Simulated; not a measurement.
# F12Ca2Pb2Tl4Ga4Se8, PBEsol: a self-consistent calculation at fixed positions

Program: an electronic-structure code (development build), plane waves with its own PAW datasets. The cell is a stack of two films. It was generated, and needn't be a real material.

## Input

Lengths are in Å, energies in eV and positions fractional. Keys for the starting density, mixing and convergence are left out.

```yaml
crystal:
  lattice:
    - [6.180643, -0.006227, -0.060172]
    - [3.037492, -5.14315, -0.041309]
    - [-0.209541, 0.047715, 21.391379]
  atoms:
    - { symbol: F, position: [0.072892, 0.317922, 0.121489] }
    - { symbol: F, position: [0.429589, 0.671368, 0.338128] }
    - { symbol: F, position: [0.392244, 0.221356, 0.017092] }
    - { symbol: F, position: [0.781221, 0.490197, 0.228335] }
    - { symbol: F, position: [0.442845, 0.630119, 0.016594] }
    - { symbol: F, position: [0.774537, 0.013473, 0.233761] }
    - { symbol: F, position: [0.034104, 0.87909, 0.131626] }
    - { symbol: F, position: [0.423813, 0.137804, 0.33629] }
    - { symbol: F, position: [0.592663, 0.876963, 0.127305] }
    - { symbol: F, position: [0.883039, 0.194384, 0.330808] }
    - { symbol: F, position: [0.933664, 0.15231, 0.033588] }
    - { symbol: F, position: [0.224584, 0.502865, 0.232515] }
    - { symbol: Ca, position: [0.935723, 0.682806, 0.177205] }
    - { symbol: Ca, position: [0.235741, 0.017622, 0.390696] }
    - { symbol: Pb, position: [0.246965, 0.040489, 0.06898] }
    - { symbol: Pb, position: [0.556199, 0.379623, 0.285876] }
    - { symbol: Tl, position: [0.323058, 0.950117, 0.612309] }
    - { symbol: Tl, position: [0.326267, 0.479733, 0.907578] }
    - { symbol: Tl, position: [0.309063, 0.464663, 0.62756] }
    - { symbol: Tl, position: [0.336983, 0.937588, 0.894587] }
    - { symbol: Ga, position: [0.793655, 0.735595, 0.474226] }
    - { symbol: Ga, position: [0.839868, 0.217979, 0.75559] }
    - { symbol: Ga, position: [0.809559, 0.184194, 0.47853] }
    - { symbol: Ga, position: [0.867977, 0.688983, 0.761913] }
    - { symbol: Se, position: [0.815029, 0.461598, 0.557189] }
    - { symbol: Se, position: [0.829762, 0.939833, 0.85709] }
    - { symbol: Se, position: [0.508199, 0.125783, 0.477468] }
    - { symbol: Se, position: [0.545693, 0.611141, 0.752865] }
    - { symbol: Se, position: [0.817914, 0.961261, 0.674026] }
    - { symbol: Se, position: [0.780284, 0.486759, 0.959143] }
    - { symbol: Se, position: [0.168629, 0.806131, 0.480518] }
    - { symbol: Se, position: [0.162294, 0.27181, 0.755243] }
kpoints:
  mp_grid: { grid: [4, 4, 1], shift: [0.0, 0.0, 0.5] }
magnetization:
  spin_polarized: false
scf:
  occupations: { method: fermi_dirac }
  lower_state_search: "off"
hamiltonian:
  pseudopotentials: { kind: paw }
  xc: pbesol
basis:
  ecutwfc: 420
```

## Result

- Free energy: -140253.4092 eV per cell, -4382.9190 eV per atom (its zero depends on the PAW datasets)
- Energy extrapolated to zero smearing: -140253.2795 eV per cell
- Valence electrons: 364
- k-points at the start of the run: 10
- Spin: not polarised

Electrons near each atom are the smooth valence density's integral over a sphere (radii in Å: F 0.96, Ca 1.40, Pb 1.40, Tl 1.40, Ga 1.40, Se 1.40). The spheres may overlap, only waves up to 11 Å⁻¹ are summed, and the values aren't ionic charges.

| Atom | Electrons |
|---|---|
| F 1 | 6.83 |
| F 2 | 6.80 |
| F 3 | 6.65 |
| F 4 | 6.66 |
| F 5 | 6.58 |
| F 6 | 6.67 |
| F 7 | 6.73 |
| F 8 | 6.69 |
| F 9 | 6.66 |
| F 10 | 6.73 |
| F 11 | 6.75 |
| F 12 | 6.72 |
| Ca 13 | 9.47 |
| Ca 14 | 8.89 |
| Pb 15 | 12.64 |
| Pb 16 | 12.36 |
| Tl 17 | 11.22 |
| Tl 18 | 11.21 |
| Tl 19 | 11.23 |
| Tl 20 | 11.22 |
| Ga 21 | 12.41 |
| Ga 22 | 12.67 |
| Ga 23 | 12.73 |
| Ga 24 | 12.50 |
| Se 25 | 15.08 |
| Se 26 | 14.94 |
| Se 27 | 15.60 |
| Se 28 | 15.35 |
| Se 29 | 15.09 |
| Se 30 | 14.65 |
| Se 31 | 15.26 |
| Se 32 | 15.30 |

Long-wave Fourier components of the smooth valence density, as its integral over the cell times exp(-iG·r), in electrons:

| h k l | d, Å | Re | Im |
|---|---|---|---|
| 0 0 1 | 21.388 | -16.1 | 26.9 |
| 0 0 2 | 10.694 | 2.01 | 2.54 |
| 0 0 3 | 7.129 | -19.4 | -19.9 |
| 0 0 4 | 5.347 | 47.4 | 8.31 |
| 1 0 0 | 5.318 | 6.02 | 23.3 |
| 1 1 0 | 5.275 | 8.67 | -13.5 |
| 1 0 -1 | 5.179 | 17.9 | -21.8 |
| 1 1 -1 | 5.144 | -15.5 | -8.85 |
| 1 0 1 | 5.144 | -5.75 | -3.22 |
| 0 1 0 | 5.140 | 13.0 | -7.66 |
| 1 1 1 | 5.099 | -4.98 | -21.1 |
| 0 1 -1 | 5.003 | -4.12 | 5.87 |
| 0 1 1 | 4.993 | -20.7 | -3.10 |
| 1 0 -2 | 4.790 | -6.63 | 4.34 |

This state isn't known to be the ground state.
